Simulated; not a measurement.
# Sn4As4Na4, PBE: a self-consistent calculation at fixed positions

Program: an electronic-structure code (development build), plane waves with its own PAW datasets. The cell is a slab in vacuum. It was generated, and needn't be a real material.

## Input

Lengths are in Å, energies in eV and positions fractional. Keys for the starting density, mixing and convergence are left out.

```yaml
crystal:
  lattice:
    - [4.034322, 0.0, 0.0]
    - [0.014109, 11.864019, 0.0]
    - [0.0, 0.0, 15.779043]
  atoms:
    - { symbol: Sn, position: [0.027859, 0.362037, 0.040832] }
    - { symbol: Sn, position: [0.601528, 0.355682, 0.246257] }
    - { symbol: Sn, position: [0.113203, 0.836106, 0.033452] }
    - { symbol: Sn, position: [0.571346, 0.843159, 0.260639] }
    - { symbol: As, position: [0.528957, 0.465128, 0.12099] }
    - { symbol: As, position: [0.987825, 0.479509, 0.320403] }
    - { symbol: As, position: [0.090841, 0.965906, 0.18036] }
    - { symbol: As, position: [0.574993, 0.977171, 0.39742] }
    - { symbol: Na, position: [0.058445, 0.64244, 0.185071] }
    - { symbol: Na, position: [0.586677, 0.651794, 0.399107] }
    - { symbol: Na, position: [0.572073, 0.13499, 0.104808] }
    - { symbol: Na, position: [0.02444, 0.154067, 0.327693] }
kpoints:
  mp_grid: { grid: [5, 2, 1], shift: [0.5, 0.5, 0.0] }
magnetization:
  spin_polarized: false
scf:
  occupations: { method: fermi_dirac }
  lower_state_search: "off"
hamiltonian:
  pseudopotentials: { kind: paw }
  xc: pbe
basis:
  ecutwfc: 420
```

## Result

- Free energy: -49465.3913 eV per cell, -4122.1159 eV per atom (its zero depends on the PAW datasets)
- Energy extrapolated to zero smearing: -49465.2553 eV per cell
- Valence electrons: 152
- k-points at the start of the run: 5
- Spin: not polarised

Electrons near each atom are the smooth valence density's integral over a sphere (radii in Å: Sn 1.40, As 1.40, Na 1.40). The spheres may overlap, only waves up to 11 Å⁻¹ are summed, and the values aren't ionic charges.

| Atom | Electrons |
|---|---|
| Sn 1 | 12.17 |
| Sn 2 | 12.41 |
| Sn 3 | 12.02 |
| Sn 4 | 12.21 |
| As 5 | 14.20 |
| As 6 | 14.01 |
| As 7 | 13.94 |
| As 8 | 13.73 |
| Na 9 | 8.26 |
| Na 10 | 8.17 |
| Na 11 | 8.18 |
| Na 12 | 8.20 |

Long-wave Fourier components of the smooth valence density, as the integral over the cell of the density times exp(-iG·r), in electrons:

| h k l | d, Å | Re | Im |
|---|---|---|---|
| 0 0 1 | 15.779 | 24.0 | -106 |
| 0 1 0 | 11.864 | -2.38 | 2.17 |
| 0 1 1 | 9.483 | -7.12 | -3.07 |
| 0 1 -1 | 9.483 | -8.50 | -9.12 |
| 0 0 2 | 7.889 | -21.9 | -9.97 |
| 0 1 2 | 6.569 | -1.66 | 6.27 |
| 0 1 -2 | 6.569 | 9.17 | -5.52 |
| 0 2 0 | 5.932 | 27.0 | 32.3 |
| 0 2 1 | 5.553 | 11.1 | -0.58 |
| 0 2 -1 | 5.553 | -25.1 | 45.7 |
| 0 0 3 | 5.260 | 15.0 | -18.7 |
| 0 1 3 | 4.808 | -7.32 | -8.34 |
| 0 1 -3 | 4.808 | -3.18 | -2.30 |
| 0 2 2 | 4.741 | 3.01 | -0.25 |

This state isn't known to be the ground state.
